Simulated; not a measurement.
# Ce2Rb2B4, PBE: a self-consistent calculation at fixed positions

Program: an electronic-structure code (development build), plane waves with its own PAW datasets. The cell is a known structure type with other elements put in, at an estimated volume. It was generated, and needn't be a real material.

## Input

Lengths are in Å, energies in eV and positions fractional. Keys for the starting density, mixing and convergence are left out.

```yaml
crystal:
  lattice:
    - [3.97414408, 0.0, 0.0]
    - [-1.98707204, 3.44171175, 0.0]
    - [-3.97414408, 2.29447383, 14.43009321]
  atoms:
    - { symbol: Ce, position: [0.0, 0.0, 0.0] }
    - { symbol: Ce, position: [0.0, 0.0, 0.5] }
    - { symbol: Rb, position: [0.5, 0.5, 0.25] }
    - { symbol: Rb, position: [0.5, 0.5, 0.75] }
    - { symbol: B, position: [0.26396, 0.73604, 0.39594] }
    - { symbol: B, position: [0.26396, 0.73604, 0.89594] }
    - { symbol: B, position: [0.73604, 0.26396, 0.10406] }
    - { symbol: B, position: [0.73604, 0.26396, 0.60406] }
kpoints:
  mp_grid: { grid: [5, 5, 2], shift: [0.0, 0.0, 0.0] }
magnetization:
  spin_polarized: false
scf:
  occupations: { method: fermi_dirac }
hamiltonian:
  pseudopotentials: { kind: paw }
  xc: pbe
basis:
  ecutwfc: 420
```

## Result

- Free energy: -20299.4941 eV per cell, -2537.4368 eV per atom (its zero depends on the PAW datasets)
- Energy extrapolated to zero smearing: -20299.1817 eV per cell
- Valence electrons: 54
- k-points at the start of the run: 18
- Spin: not polarised

Electrons near each atom are the smooth valence density's integral over a sphere (radii in Å: Ce 1.40, Rb 1.40, B 1.15). The spheres may overlap, only waves up to 11 Å⁻¹ are summed, and the values aren't ionic charges.

| Atom | Electrons |
|---|---|
| Ce 1 | 9.34 |
| Ce 2 | 9.34 |
| Rb 3 | 7.51 |
| Rb 4 | 7.51 |
| B 5 | 2.31 |
| B 6 | 2.31 |
| B 7 | 2.31 |
| B 8 | 2.31 |

Long-wave Fourier components of the smooth valence density, as its integral over the cell times exp(-iG·r), in electrons:

| h k l | d, Å | Re | Im |
|---|---|---|---|
| 0 0 2 | 7.215 | 7.51 | 0.00 |
| 0 0 4 | 3.607 | 16.0 | 0.00 |
| 1 0 0 | 3.399 | 0.58 | 0.00 |
| 1 -1 -2 | 3.399 | 0.58 | 0.00 |
| 0 1 0 | 3.399 | 0.58 | 0.00 |
| 1 0 -2 | 3.280 | 13.7 | 0.00 |
| 1 -1 0 | 3.280 | 13.7 | 0.00 |
| 0 1 2 | 3.280 | 13.7 | 0.00 |
| 0 1 -2 | 2.904 | 21.2 | 0.00 |
| 1 0 2 | 2.904 | 21.2 | 0.00 |
| 1 -1 -4 | 2.904 | 21.2 | 0.00 |
| 1 0 -4 | 2.694 | -1.55 | 0.00 |
| 1 -1 2 | 2.694 | -1.55 | 0.00 |
| 0 1 4 | 2.694 | -1.55 | 0.00 |

This state isn't known to be the ground state.
